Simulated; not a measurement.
# PbNiF6I, BLYP: a self-consistent calculation at fixed positions

Program: an electronic-structure code (development build), plane waves with its own PAW datasets. The cell is a crystal's, with a point defect. It was generated, and needn't be a real material.

## Input

Lengths are in Å, energies in eV and positions fractional. Keys for the starting density, mixing and convergence are left out.

```yaml
crystal:
  lattice:
    - [2.844094, 4.968127, 0.071989]
    - [-2.88286, 4.990508, 0.067596]
    - [0.016857, -3.247356, 5.02874]
  atoms:
    - { symbol: Pb, position: [0.470338, 0.57102, 0.518128] }
    - { symbol: Ni, position: [0.014127, 0.984041, 0.996414] }
    - { symbol: F, position: [0.211492, 0.628415, 0.788025] }
    - { symbol: F, position: [0.938858, 0.257338, 0.802969] }
    - { symbol: F, position: [0.588685, 0.8553, 0.662019] }
    - { symbol: F, position: [0.800222, 0.396228, 0.266828] }
    - { symbol: F, position: [0.130966, 0.767284, 0.308446] }
    - { symbol: F, position: [0.373205, 0.032255, 0.227071] }
    - { symbol: I, position: [0.125209, 0.288962, 0.557756] }
kpoints:
  mp_grid: { grid: [4, 4, 4], shift: [0.0, 0.0, 0.0] }
magnetization:
  spin_polarized: false
scf:
  occupations: { method: fermi_dirac, width: 0.1363 }
  lower_state_search: "off"
hamiltonian:
  pseudopotentials: { kind: paw }
  xc: blyp
basis:
  ecutwfc: 420
```

## Result

- Free energy: -30167.6138 eV per cell, -3351.9571 eV per atom (its zero depends on the PAW datasets)
- Energy extrapolated to zero smearing: -30167.3946 eV per cell
- Valence electrons: 91
- k-points at the start of the run: 36
- Spin: not polarised

Electrons near each atom are the smooth valence density's integral over a sphere (radii in Å: Pb 1.40, Ni 1.38, F 0.96, I 1.40). The spheres may overlap, only waves up to 11 Å⁻¹ are summed, and the values aren't ionic charges.

| Atom | Electrons |
|---|---|
| Pb 1 | 12.83 |
| Ni 2 | 17.42 |
| F 3 | 6.78 |
| F 4 | 6.66 |
| F 5 | 6.87 |
| F 6 | 6.74 |
| F 7 | 6.80 |
| F 8 | 6.66 |
| I 9 | 15.24 |

Long-wave Fourier components of the smooth valence density, as its integral over the cell times exp(-iG·r), in electrons:

| h k l | d, Å | Re | Im |
|---|---|---|---|
| 0 0 1 | 5.074 | -9.24 | 5.31 |
| 0 1 0 | 4.752 | 4.27 | -2.42 |
| 1 0 0 | 4.727 | 18.6 | -16.1 |
| 1 1 -1 | 4.692 | 18.8 | 12.0 |
| 1 1 0 | 4.221 | 15.3 | -17.1 |
| 0 1 -1 | 4.144 | 22.6 | 7.91 |
| 1 0 -1 | 4.119 | 17.9 | 3.29 |
| 0 1 1 | 3.042 | 22.5 | -1.52 |
| 1 0 1 | 3.039 | 17.6 | 7.85 |
| 1 1 -2 | 2.983 | 18.2 | -15.4 |
| 1 2 -1 | 2.881 | 11.8 | -11.1 |
| 1 -1 0 | 2.863 | 5.68 | 11.0 |
| 2 1 -1 | 2.861 | 16.2 | -1.47 |
| 1 1 1 | 2.630 | 14.1 | 2.49 |

This state isn't known to be the ground state.
